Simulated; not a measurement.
# VSi, HSE06: a self-consistent calculation at fixed positions

Program: an electronic-structure code (development build), plane waves with its own PAW datasets. The cell is a known structure type with other elements put in, then strained and with its atoms displaced. It was generated, and needn't be a real material.

## Input

Lengths are in Å, energies in eV and positions fractional. Keys for the starting density, mixing and convergence are left out.

```yaml
crystal:
  lattice:
    - [0.034517, 2.216119, 2.225642]
    - [2.280509, 0.000976, 2.259184]
    - [2.237663, 2.206815, 0.043821]
  atoms:
    - { symbol: V, position: [0.531374, 0.473642, 0.472952], spin: 2.0 }
    - { symbol: Si, position: [0.009667, 0.984576, 0.998245], spin: 0.0 }
kpoints:
  mp_grid: { grid: [4, 4, 4], shift: [0, 0, 0] }
magnetization:
  spin_polarized: true
scf:
  occupations: { method: methfessel_paxton, width: 0.0227 }
hamiltonian:
  pseudopotentials: { kind: paw }
  xc: hse06
basis:
  ecutwfc: 420
```

## Result

The hybrid ran on the mesh above. Its free energy and density were then corrected to a 7×7×7 mesh, by adding the change that a PBE run showed between the two meshes.

- Free energy: -3546.1976 eV per cell, -1773.0988 eV per atom (its zero depends on the PAW datasets)
- Valence electrons: 17
- k-points at the start of the run: 36
- Spin: collinear
- Total spin moment of the cell: about 0.0 μB

Electrons near each atom are the smooth valence density's integral over a sphere (radii in Å: V 1.40, Si 1.40). The spheres may overlap, only waves up to 11 Å⁻¹ are summed, and the values aren't ionic charges. The spin moments are the program's own, from other spheres that don't overlap.

| Atom | Electrons | Spin moment, μB |
|---|---|---|
| V 1 | 13.36 | 0.03 |
| Si 2 | 4.67 | 0.01 |

Long-wave Fourier components of the smooth valence density, as its integral over the cell times exp(-iG·r), in electrons:

| h k l | d, Å | Re | Im |
|---|---|---|---|
| 1 1 1 | 2.599 | -6.73 | -1.01 |
| 0 1 0 | 2.597 | -6.69 | -1.18 |
| 1 0 0 | 2.546 | -6.57 | 1.42 |
| 0 0 1 | 2.531 | -6.59 | -1.25 |
| 0 1 1 | 2.241 | 6.40 | 2.15 |
| 1 1 0 | 2.220 | 6.64 | -0.19 |
| 1 0 1 | 2.211 | 6.61 | -0.19 |
| 1 2 1 | 1.605 | 3.80 | 1.22 |
| 1 -1 0 | 1.577 | 3.61 | -1.40 |
| 1 1 2 | 1.571 | 3.65 | 1.20 |
| 2 1 1 | 1.570 | 3.82 | -0.23 |
| 0 1 -1 | 1.563 | 3.79 | -0.03 |
| 1 0 -1 | 1.550 | 3.50 | -1.39 |
| 0 2 1 | 1.362 | -2.94 | -1.53 |

This state isn't known to be the ground state.
